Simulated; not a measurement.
# Ag4Lu, a composed functional: a self-consistent calculation at fixed positions

Program: an electronic-structure code (development build), plane waves with its own PAW datasets. The cell is strained, with displaced atoms. It was generated, and needn't be a real material.

## Input

Lengths are in Å, energies in eV and positions fractional. Keys for the starting density, mixing and convergence are left out.

```yaml
crystal:
  lattice:
    - [-0.012619, -0.021484, 4.275545]
    - [3.461977, -3.380979, 2.144882]
    - [3.478998, 3.38538, -2.165124]
  atoms:
    - { symbol: Ag, position: [0.376859, 0.804623, 0.602259] }
    - { symbol: Ag, position: [0.235231, 0.3851, 0.795733] }
    - { symbol: Ag, position: [0.592554, 0.199891, 0.401515] }
    - { symbol: Ag, position: [0.819297, 0.607514, 0.210149] }
    - { symbol: Lu, position: [0.994331, 0.0105, 0.003437] }
kpoints:
  mp_grid: { grid: [5, 4, 4], shift: [0.0, 0.5, 0.5] }
magnetization:
  spin_polarized: false
scf:
  occupations: { method: fermi_dirac }
  lower_state_search: "off"
hamiltonian:
  pseudopotentials: { kind: paw }
  xc: { exchange: r2scan, correlation: pbe }
basis:
  ecutwfc: 500
```

## Result

- Free energy: -45156.3899 eV per cell, -9031.2780 eV per atom (its zero depends on the PAW datasets)
- Energy extrapolated to zero smearing: -45156.3605 eV per cell
- Valence electrons: 101
- k-points at the start of the run: 40
- Spin: not polarised

Electrons near each atom are the smooth valence density's integral over a sphere (radii in Å: Ag 1.40, Lu 1.40). The spheres may overlap, only waves up to 11 Å⁻¹ are summed, and the values aren't ionic charges.

| Atom | Electrons |
|---|---|
| Ag 1 | 18.08 |
| Ag 2 | 18.08 |
| Ag 3 | 18.09 |
| Ag 4 | 18.06 |
| Lu 5 | 22.79 |

Long-wave Fourier components of the smooth valence density, as its integral over the cell times exp(-iG·r), in electrons:

| h k l | d, Å | Re | Im |
|---|---|---|---|
| 0 0 1 | 4.840 | 3.63 | -0.31 |
| 0 1 0 | 4.834 | 6.79 | -2.11 |
| 1 0 -1 | 3.650 | 1.89 | 5.65 |
| 1 1 0 | 3.631 | 5.40 | 3.68 |
| 1 1 -1 | 3.628 | 4.68 | -3.61 |
| 1 0 0 | 3.595 | 4.03 | -2.71 |
| 0 1 1 | 3.470 | 7.20 | -0.97 |
| 0 1 -1 | 3.372 | 3.78 | -1.78 |
| 1 0 -2 | 2.515 | 7.56 | 4.25 |
| 1 -1 -1 | 2.502 | 57.5 | 0.76 |
| 1 2 0 | 2.501 | 58.1 | -2.68 |
| 1 1 1 | 2.491 | 4.86 | 2.40 |
| 1 1 -2 | 2.488 | 57.9 | 0.08 |
| 1 2 -1 | 2.481 | 5.64 | -3.31 |

This state isn't known to be the ground state.
